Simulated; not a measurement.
# K4Cd3Cl, r2SCAN: a self-consistent calculation at fixed positions

Program: an electronic-structure code (development build), plane waves with its own PAW datasets. The cell is a known structure type with other elements put in, then strained and with its atoms displaced. It was generated, and needn't be a real material.

## Input

Lengths are in Å, energies in eV and positions fractional. Keys for the starting density, mixing and convergence are left out.

```yaml
crystal:
  lattice:
    - [6.634479, -0.019451, 0.050941]
    - [-0.019451, 6.576554, 0.072105]
    - [0.050941, 0.072105, 6.489225]
  atoms:
    - { symbol: K, position: [0.016865, 0.961896, 0.072862] }
    - { symbol: K, position: [0.476872, 0.496839, 0.051576] }
    - { symbol: K, position: [0.444412, 0.016294, 0.504137] }
    - { symbol: K, position: [0.001154, 0.558899, 0.448057] }
    - { symbol: Cd, position: [0.035705, 0.534334, 0.979704] }
    - { symbol: Cd, position: [0.020175, 0.031799, 0.509277] }
    - { symbol: Cd, position: [0.548928, 0.026257, 0.933144] }
    - { symbol: Cl, position: [0.548016, 0.543494, 0.526542] }
kpoints:
  mp_grid: { grid: [3, 3, 3], shift: [0.5, 0.0, 0.5] }
magnetization:
  spin_polarized: false
scf:
  occupations: { method: fermi_dirac, width: 0.0588 }
  lower_state_search: "off"
hamiltonian:
  pseudopotentials: { kind: paw }
  xc: r2scan
basis:
  ecutwfc: 500
```

## Result

- Free energy: -32058.8003 eV per cell, -4007.3500 eV per atom (its zero depends on the PAW datasets)
- Energy extrapolated to zero smearing: -32058.7815 eV per cell
- Valence electrons: 103
- k-points at the start of the run: 14
- Spin: not polarised

Electrons near each atom are the smooth valence density's integral over a sphere (radii in Å: K 1.40, Cd 1.40, Cl 1.28). The spheres may overlap, only waves up to 11 Å⁻¹ are summed, and the values aren't ionic charges.

| Atom | Electrons |
|---|---|
| K 1 | 7.92 |
| K 2 | 7.86 |
| K 3 | 7.89 |
| K 4 | 7.87 |
| Cd 5 | 18.73 |
| Cd 6 | 18.75 |
| Cd 7 | 18.70 |
| Cl 8 | 6.20 |

Long-wave Fourier components of the smooth valence density, as its integral over the cell times exp(-iG·r), in electrons:

| h k l | d, Å | Re | Im |
|---|---|---|---|
| 1 0 0 | 6.634 | 13.1 | -3.60 |
| 0 1 0 | 6.575 | 12.3 | 2.61 |
| 0 0 1 | 6.487 | 9.69 | 3.84 |
| 1 -1 0 | 4.684 | -10.5 | -3.20 |
| 1 0 1 | 4.675 | -12.5 | -5.31 |
| 0 1 1 | 4.670 | -11.5 | 8.79 |
| 1 1 0 | 4.656 | -9.03 | 9.17 |
| 1 0 -1 | 4.602 | -7.83 | 9.64 |
| 0 1 -1 | 4.568 | -15.5 | -3.60 |
| 1 1 1 | 3.831 | -24.5 | 12.7 |
| 1 -1 -1 | 3.806 | -25.6 | 13.9 |
| 1 -1 1 | 3.789 | -29.9 | -4.55 |
| 1 1 -1 | 3.736 | -21.0 | 29.8 |
| 2 0 0 | 3.317 | 62.0 | -16.6 |

This state isn't known to be the ground state.
